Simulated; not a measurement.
# P2ZrH2O6, r2SCAN: a self-consistent calculation at fixed positions

Program: an electronic-structure code (development build), plane waves with its own PAW datasets. The cell is strained, with displaced atoms. It was generated, and needn't be a real material.

## Input

Lengths are in Å, energies in eV and positions fractional. Keys for the starting density, mixing and convergence are left out.

```yaml
crystal:
  lattice:
    - [5.398127, -0.045056, -0.051201]
    - [-2.738083, 4.875632, 0.089526]
    - [-0.052722, 0.076008, 5.775869]
  atoms:
    - { symbol: P, position: [0.322185, 0.661369, 0.290402] }
    - { symbol: P, position: [0.665708, 0.328115, 0.704068] }
    - { symbol: Zr, position: [0.006925, 0.012974, 0.004764] }
    - { symbol: H, position: [0.326625, 0.676447, 0.552356] }
    - { symbol: H, position: [0.669783, 0.323095, 0.44947] }
    - { symbol: O, position: [0.167817, 0.816409, 0.210473] }
    - { symbol: O, position: [0.179803, 0.370325, 0.223221] }
    - { symbol: O, position: [0.653976, 0.825365, 0.229657] }
    - { symbol: O, position: [0.830328, 0.195716, 0.795608] }
    - { symbol: O, position: [0.846379, 0.645956, 0.801126] }
    - { symbol: O, position: [0.350545, 0.174142, 0.790975] }
kpoints:
  mp_grid: { grid: [4, 4, 3], shift: [0.5, 0.0, 0.0] }
magnetization:
  spin_polarized: false
scf:
  occupations: { method: fermi_dirac }
  lower_state_search: "off"
hamiltonian:
  pseudopotentials: { kind: paw }
  xc: r2scan
basis:
  ecutwfc: 500
```

## Result

- Free energy: -9165.4512 eV per cell, -833.2228 eV per atom (its zero depends on the PAW datasets)
- Energy extrapolated to zero smearing: -9165.4512 eV per cell
- Valence electrons: 60
- k-points at the start of the run: 24
- Spin: not polarised

Electrons near each atom are the smooth valence density's integral over a sphere (radii in Å: P 1.39, Zr 1.40, H 0.66, O 0.95). The spheres may overlap, only waves up to 11 Å⁻¹ are summed, and the values aren't ionic charges.

| Atom | Electrons |
|---|---|
| P 1 | 8.61 |
| P 2 | 8.08 |
| Zr 3 | 10.11 |
| H 4 | 0.70 |
| H 5 | 0.71 |
| O 6 | 5.97 |
| O 7 | 5.99 |
| O 8 | 5.88 |
| O 9 | 6.00 |
| O 10 | 5.80 |
| O 11 | 5.93 |

Long-wave Fourier components of the smooth valence density, as the integral over the cell of the density times exp(-iG·r), in electrons:

| h k l | d, Å | Re | Im |
|---|---|---|---|
| 0 0 1 | 5.774 | 13.5 | -0.69 |
| 0 1 0 | 4.851 | 6.64 | -0.45 |
| 1 -1 0 | 4.749 | 6.12 | -0.19 |
| 1 0 0 | 4.685 | 9.23 | -0.78 |
| 0 1 1 | 3.763 | 22.4 | -0.64 |
| 1 -1 -1 | 3.721 | -5.22 | 0.08 |
| 0 1 -1 | 3.667 | -5.11 | -0.65 |
| 1 0 -1 | 3.644 | 21.6 | -0.26 |
| 1 0 1 | 3.632 | -2.48 | 0.11 |
| 1 -1 1 | 3.617 | 21.6 | -1.97 |
| 0 0 2 | 2.887 | -18.9 | 2.10 |
| 1 -2 0 | 2.794 | 1.30 | -0.45 |
| 1 1 0 | 2.755 | 0.53 | 0.52 |
| 2 -1 0 | 2.699 | 0.15 | -0.98 |

This state isn't known to be the ground state.
